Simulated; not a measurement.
# Ba3SrZn2N4, PBE: a self-consistent calculation at fixed positions

Program: an electronic-structure code (development build), plane waves with its own PAW datasets. The cell is a crystal's, with a point defect. It was generated, and needn't be a real material.

## Input

Lengths are in Å, energies in eV and positions fractional. Keys for the starting density, mixing and convergence are left out.

```yaml
crystal:
  lattice:
    - [-2.004016, 2.090634, 6.483238]
    - [4.09987, 0.049114, 0.013588]
    - [0.098229, 8.27996, 0.057503]
  atoms:
    - { symbol: Ba, position: [0.691952, 0.376239, 0.335379] }
    - { symbol: Sr, position: [0.700544, 0.355808, 0.817704] }
    - { symbol: Ba, position: [0.315913, 0.666332, 0.158198] }
    - { symbol: Ba, position: [0.317731, 0.653449, 0.659955] }
    - { symbol: Zn, position: [0.994325, 0.983729, 0.01008] }
    - { symbol: Zn, position: [0.990334, 0.988858, 0.502261] }
    - { symbol: "N", position: [0.282904, 0.152503, 0.93678] }
    - { symbol: "N", position: [0.279437, 0.124155, 0.433351] }
    - { symbol: "N", position: [0.728948, 0.871797, 0.579096] }
    - { symbol: "N", position: [0.719395, 0.861986, 0.056171] }
kpoints:
  mp_grid: { grid: [3, 5, 3], shift: [0.5, 0.5, 0.0] }
magnetization:
  spin_polarized: false
scf:
  occupations: { method: fermi_dirac }
  lower_state_search: "off"
hamiltonian:
  pseudopotentials: { kind: paw }
  xc: pbe
basis:
  ecutwfc: 420
```

## Result

- Free energy: -29571.1333 eV per cell, -2957.1133 eV per atom (its zero depends on the PAW datasets)
- Energy extrapolated to zero smearing: -29571.1296 eV per cell
- Valence electrons: 84
- k-points at the start of the run: 23
- Spin: not polarised

Electrons near each atom are the smooth valence density's integral over a sphere (radii in Å: Ba 1.40, Sr 1.40, Zn 1.40, N 1.02). The spheres may overlap, only waves up to 11 Å⁻¹ are summed, and the values aren't ionic charges.

| Atom | Electrons |
|---|---|
| Ba 1 | 7.40 |
| Sr 2 | 8.02 |
| Ba 3 | 7.43 |
| Ba 4 | 7.42 |
| Zn 5 | 11.99 |
| Zn 6 | 12.26 |
| N 7 | 4.70 |
| N 8 | 4.71 |
| N 9 | 4.86 |
| N 10 | 4.75 |

Long-wave Fourier components of the smooth valence density, as its integral over the cell times exp(-iG·r), in electrons:

| h k l | d, Å | Re | Im |
|---|---|---|---|
| 0 0 1 | 7.853 | -0.24 | 0.75 |
| 1 0 0 | 6.475 | 6.81 | 1.89 |
| 1 0 1 | 6.017 | -1.71 | -1.10 |
| 1 0 -1 | 4.364 | 1.60 | 0.36 |
| 1 0 2 | 3.958 | 16.0 | -2.36 |
| 0 0 2 | 3.927 | 19.6 | -1.91 |
| 0 1 0 | 3.915 | 17.2 | 1.80 |
| 1 -1 0 | 3.901 | 18.5 | -1.84 |
| 0 1 1 | 3.677 | 1.11 | -0.71 |
| 1 -1 1 | 3.604 | -0.27 | -0.81 |
| 2 0 1 | 3.396 | 0.07 | -2.71 |
| 1 -1 -1 | 3.393 | 0.19 | 1.01 |
| 0 1 -1 | 3.353 | -1.45 | 0.98 |
| 2 0 0 | 3.237 | -9.56 | 2.47 |

This state isn't known to be the ground state.
